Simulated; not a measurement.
# CdAlBr4, PBEsol: a self-consistent calculation at fixed positions

Program: an electronic-structure code (development build), plane waves with its own PAW datasets. The cell is a known structure type with other elements put in, then strained and with its atoms displaced. It was generated, and needn't be a real material.

## Input

Lengths are in Å, energies in eV and positions fractional. Keys for the starting density, mixing and convergence are left out.

```yaml
crystal:
  lattice:
    - [4.46361, 0.020619, 0.008483]
    - [0.020619, 4.461471, -0.015693]
    - [0.014969, -0.02769, 7.879946]
  atoms:
    - { symbol: Cd, position: [0.011404, 0.987699, 0.002376] }
    - { symbol: Al, position: [0.512089, 0.497276, 0.498452] }
    - { symbol: Br, position: [0.50098, 0.998379, 0.497391] }
    - { symbol: Br, position: [0.006727, 0.482491, 0.495547] }
    - { symbol: Br, position: [0.488603, 0.481461, 0.205721] }
    - { symbol: Br, position: [0.50323, 0.487218, 0.780685] }
kpoints:
  mp_grid: { grid: [4, 4, 3], shift: [0.0, 0.5, 0.0] }
magnetization:
  spin_polarized: false
scf:
  occupations: { method: fermi_dirac }
  lower_state_search: "off"
hamiltonian:
  pseudopotentials: { kind: paw }
  xc: pbesol
basis:
  ecutwfc: 420
```

## Result

- Free energy: -19655.6088 eV per cell, -3275.9348 eV per atom (its zero depends on the PAW datasets)
- Energy extrapolated to zero smearing: -19655.5681 eV per cell
- Valence electrons: 51
- k-points at the start of the run: 24
- Spin: not polarised

Electrons near each atom are the smooth valence density's integral over a sphere (radii in Å: Cd 1.40, Al 1.40, Br 1.40). The spheres may overlap, only waves up to 11 Å⁻¹ are summed, and the values aren't ionic charges.

| Atom | Electrons |
|---|---|
| Cd 1 | 18.44 |
| Al 2 | 3.37 |
| Br 3 | 6.42 |
| Br 4 | 6.42 |
| Br 5 | 6.13 |
| Br 6 | 6.17 |

Long-wave Fourier components of the smooth valence density, as its integral over the cell times exp(-iG·r), in electrons:

| h k l | d, Å | Re | Im |
|---|---|---|---|
| 0 0 1 | 7.880 | 6.86 | -0.45 |
| 1 0 0 | 4.463 | 5.60 | -1.46 |
| 0 1 0 | 4.461 | 5.64 | -0.14 |
| 0 0 2 | 3.940 | 17.4 | -0.72 |
| 0 1 -1 | 3.894 | 14.6 | 1.71 |
| 1 0 1 | 3.890 | 14.1 | -1.47 |
| 1 0 -1 | 3.877 | 14.8 | -0.73 |
| 0 1 1 | 3.870 | 14.3 | 1.15 |
| 1 1 0 | 3.170 | 14.3 | 0.56 |
| 1 -1 0 | 3.141 | 14.1 | -2.03 |
| 0 1 -2 | 2.963 | 17.9 | 1.27 |
| 1 0 2 | 2.959 | 17.7 | -0.80 |
| 1 0 -2 | 2.948 | 17.9 | -0.98 |
| 1 1 -1 | 2.943 | 19.3 | 0.44 |

This state isn't known to be the ground state.
